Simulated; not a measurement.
# Hg2Bi2Cl2O4, a composed functional: a self-consistent calculation at fixed positions

Program: an electronic-structure code (development build), plane waves with its own PAW datasets. The cell is a known structure type with other elements put in, then strained and with its atoms displaced. It was generated, and needn't be a real material.

## Input

Lengths are in Å, energies in eV and positions fractional. Keys for the starting density, mixing and convergence are left out.

```yaml
crystal:
  lattice:
    - [-5.64624, 0.087019, -0.022585]
    - [0.086215, -5.42489, -0.042145]
    - [2.848055, 0.003454, 6.044924]
  atoms:
    - { symbol: Hg, position: [0.422948, 0.796168, 0.75645] }
    - { symbol: Hg, position: [0.618389, 0.205064, 0.242306] }
    - { symbol: Bi, position: [0.103426, 0.751187, 0.166558] }
    - { symbol: Bi, position: [0.957599, 0.253039, 0.839386] }
    - { symbol: Cl, position: [0.7599, 0.763721, 0.52347] }
    - { symbol: Cl, position: [0.277405, 0.25165, 0.522764] }
    - { symbol: O, position: [0.763165, 0.005528, 0.013019] }
    - { symbol: O, position: [0.229962, 0.54707, 0.959065] }
    - { symbol: O, position: [0.239357, 0.966844, 0.99599] }
    - { symbol: O, position: [0.780846, 0.521778, 0.997548] }
kpoints:
  mp_grid: { grid: [4, 4, 3], shift: [0.0, 0.5, 0.5] }
magnetization:
  spin_polarized: false
scf:
  occupations: { method: fermi_dirac, width: 0.0231 }
  lower_state_search: "off"
hamiltonian:
  pseudopotentials: { kind: paw }
  xc: { exchange: { pbe: 0.52, b88: 0.48 }, correlation: vwn5 }
basis:
  ecutwfc: 420
```

## Result

- Free energy: -57390.9511 eV per cell, -5739.0951 eV per atom (its zero depends on the PAW datasets)
- Energy extrapolated to zero smearing: -57390.9511 eV per cell
- Valence electrons: 108
- k-points at the start of the run: 24
- Spin: not polarised

Electrons near each atom are the smooth valence density's integral over a sphere (radii in Å: Hg 1.40, Bi 1.40, Cl 1.28, O 0.95). The spheres may overlap, only waves up to 11 Å⁻¹ are summed, and the values aren't ionic charges.

| Atom | Electrons |
|---|---|
| Hg 1 | 18.37 |
| Hg 2 | 18.31 |
| Bi 3 | 13.11 |
| Bi 4 | 12.84 |
| Cl 5 | 6.20 |
| Cl 6 | 6.19 |
| O 7 | 5.65 |
| O 8 | 5.71 |
| O 9 | 5.76 |
| O 10 | 5.67 |

Long-wave Fourier components of the smooth valence density, as its integral over the cell times exp(-iG·r), in electrons:

| h k l | d, Å | Re | Im |
|---|---|---|---|
| 0 0 1 | 6.033 | 24.9 | 2.71 |
| 0 1 0 | 5.422 | 9.97 | 3.34 |
| 1 0 -1 | 5.129 | 0.14 | -0.60 |
| 1 0 0 | 5.096 | -4.82 | -0.35 |
| 0 1 -1 | 4.065 | 12.2 | 4.33 |
| 0 1 1 | 4.002 | -11.9 | 0.92 |
| 1 -1 0 | 3.780 | -24.9 | 3.35 |
| 1 -1 -1 | 3.768 | 15.8 | -4.57 |
| 1 1 -1 | 3.686 | -25.8 | 5.39 |
| 1 1 0 | 3.650 | 9.64 | -1.10 |
| 1 0 -2 | 3.289 | 18.0 | -2.62 |
| 1 0 1 | 3.262 | 19.7 | -1.93 |
| 0 0 2 | 3.017 | -8.18 | -0.09 |
| 1 -1 1 | 2.834 | -39.2 | 5.16 |

This state isn't known to be the ground state.
